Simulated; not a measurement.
# Au2Li4Sb2, a composed functional: a self-consistent calculation at fixed positions

Program: an electronic-structure code (development build), plane waves with its own PAW datasets. The cell is strained, with displaced atoms. It was generated, and needn't be a real material.

## Input

Lengths are in Å, energies in eV and positions fractional. Keys for the starting density, mixing and convergence are left out.

```yaml
crystal:
  lattice:
    - [-6.270941, 3.045184, 3.096842]
    - [3.144617, -0.04011, 3.155244]
    - [3.119526, 3.028315, -0.01502]
  atoms:
    - { symbol: Au, position: [0.387219, 0.113857, 0.10306] }
    - { symbol: Au, position: [0.853712, 0.630727, 0.638377] }
    - { symbol: Li, position: [0.254315, 0.742905, 0.747777] }
    - { symbol: Li, position: [0.788544, 0.227197, 0.253863] }
    - { symbol: Sb, position: [0.984982, 0.934501, 0.046984] }
    - { symbol: Sb, position: [0.49365, 0.493166, 0.502632] }
    - { symbol: Li, position: [0.124837, 0.300139, 0.38913] }
    - { symbol: Li, position: [0.643151, 0.879556, 0.932791] }
kpoints:
  mp_grid: { grid: [3, 5, 5], shift: [0.5, 0.5, 0.0] }
magnetization:
  spin_polarized: false
scf:
  occupations: { method: fermi_dirac }
  lower_state_search: "off"
hamiltonian:
  pseudopotentials: { kind: paw }
  xc:
    exchange: { pbe: { weight: 1.0, kappa: 0.806, mu: 0.2275 } }
    correlation: lyp
basis:
  ecutwfc: 420
```

## Result

- Free energy: -40091.2591 eV per cell, -5011.4074 eV per atom (its zero depends on the PAW datasets)
- Energy extrapolated to zero smearing: -40091.2528 eV per cell
- Valence electrons: 80
- k-points at the start of the run: 38
- Spin: not polarised

Electrons near each atom are the smooth valence density's integral over a sphere (radii in Å: Au 1.40, Li 1.40, Sb 1.40). The spheres may overlap, only waves up to 11 Å⁻¹ are summed, and the values aren't ionic charges.

| Atom | Electrons |
|---|---|
| Au 1 | 18.11 |
| Au 2 | 18.22 |
| Li 3 | 2.88 |
| Li 4 | 3.15 |
| Sb 5 | 13.49 |
| Sb 6 | 13.51 |
| Li 7 | 2.98 |
| Li 8 | 3.08 |

Long-wave Fourier components of the smooth valence density, as the integral over the cell of the density times exp(-iG·r), in electrons:

| h k l | d, Å | Re | Im |
|---|---|---|---|
| 1 0 0 | 7.138 | -1.91 | 3.36 |
| 0 1 0 | 3.807 | 1.30 | 4.27 |
| 1 -1 -1 | 3.761 | -6.75 | -4.34 |
| 0 0 1 | 3.695 | 1.92 | -1.18 |
| 1 -1 0 | 3.626 | 17.5 | -25.1 |
| 1 0 -1 | 3.587 | 14.9 | -17.3 |
| 2 0 0 | 3.569 | 14.3 | 26.0 |
| 0 1 1 | 3.563 | 17.3 | -21.5 |
| 1 1 0 | 3.144 | -6.75 | 3.40 |
| 2 -1 -1 | 3.134 | -4.34 | -0.04 |
| 1 0 1 | 3.042 | -5.65 | -2.39 |
| 2 0 -1 | 2.870 | 3.36 | 8.52 |
| 2 -1 0 | 2.858 | 3.07 | 2.00 |
| 1 1 1 | 2.816 | -2.31 | 1.33 |

This state isn't known to be the ground state.
